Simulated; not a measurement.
# Ru2Pb4, r2SCAN: a self-consistent calculation at fixed positions

Program: an electronic-structure code (development build), plane waves with its own PAW datasets. The cell is a known structure type with other elements put in, at an estimated volume. It was generated, and needn't be a real material.

## Input

Lengths are in Å, energies in eV and positions fractional. Keys for the starting density, mixing and convergence are left out.

```yaml
crystal:
  lattice:
    - [6.09771726, 0.0, 0.0]
    - [0.0, 6.86358853, 0.0]
    - [0.0, 0.0, 3.29554514]
  atoms:
    - { symbol: Ru, position: [0.0, 0.0, 0.0] }
    - { symbol: Ru, position: [0.5, 0.5, 0.5] }
    - { symbol: Pb, position: [0.1848, 0.3596, 0.0] }
    - { symbol: Pb, position: [0.8152, 0.6404, 0.0] }
    - { symbol: Pb, position: [0.6848, 0.1404, 0.5] }
    - { symbol: Pb, position: [0.3152, 0.8596, 0.5] }
kpoints:
  mp_grid: { grid: [3, 3, 6], shift: [0.0, 0.5, 0.5] }
magnetization:
  spin_polarized: false
scf:
  occupations: { method: fermi_dirac }
  lower_state_search: "off"
hamiltonian:
  pseudopotentials: { kind: paw }
  xc: r2scan
basis:
  ecutwfc: 500
```

## Result

- Free energy: -59462.6798 eV per cell, -9910.4466 eV per atom (its zero depends on the PAW datasets)
- Energy extrapolated to zero smearing: -59462.6190 eV per cell
- Valence electrons: 88
- k-points at the start of the run: 12
- Spin: not polarised

Electrons near each atom are the smooth valence density's integral over a sphere (radii in Å: Ru 1.40, Pb 1.40). The spheres may overlap, only waves up to 11 Å⁻¹ are summed, and the values aren't ionic charges.

| Atom | Electrons |
|---|---|
| Ru 1 | 15.23 |
| Ru 2 | 15.23 |
| Pb 3 | 12.18 |
| Pb 4 | 12.18 |
| Pb 5 | 12.18 |
| Pb 6 | 12.18 |

Long-wave Fourier components of the smooth valence density, as its integral over the cell times exp(-iG·r), in electrons:

| h k l | d, Å | Re | Im |
|---|---|---|---|
| 1 1 0 | 4.559 | 15.2 | 0.00 |
| 1 -1 0 | 4.559 | 15.2 | 0.00 |
| 0 2 0 | 3.432 | 15.1 | 0.00 |
| 2 0 0 | 3.049 | -1.09 | 0.00 |
| 1 2 0 | 2.991 | 26.9 | 0.00 |
| 1 -2 0 | 2.991 | -26.9 | 0.00 |
| 0 1 1 | 2.971 | 0.43 | 0.00 |
| 0 1 -1 | 2.971 | 0.43 | 0.00 |
| 1 0 1 | 2.899 | 30.3 | 0.00 |
| 1 0 -1 | 2.899 | 30.3 | 0.00 |
| 2 1 0 | 2.786 | -15.6 | 0.00 |
| 2 -1 0 | 2.786 | 15.6 | 0.00 |
| 1 1 1 | 2.671 | -18.5 | 0.00 |
| 1 1 -1 | 2.671 | -18.5 | 0.00 |

This state isn't known to be the ground state.
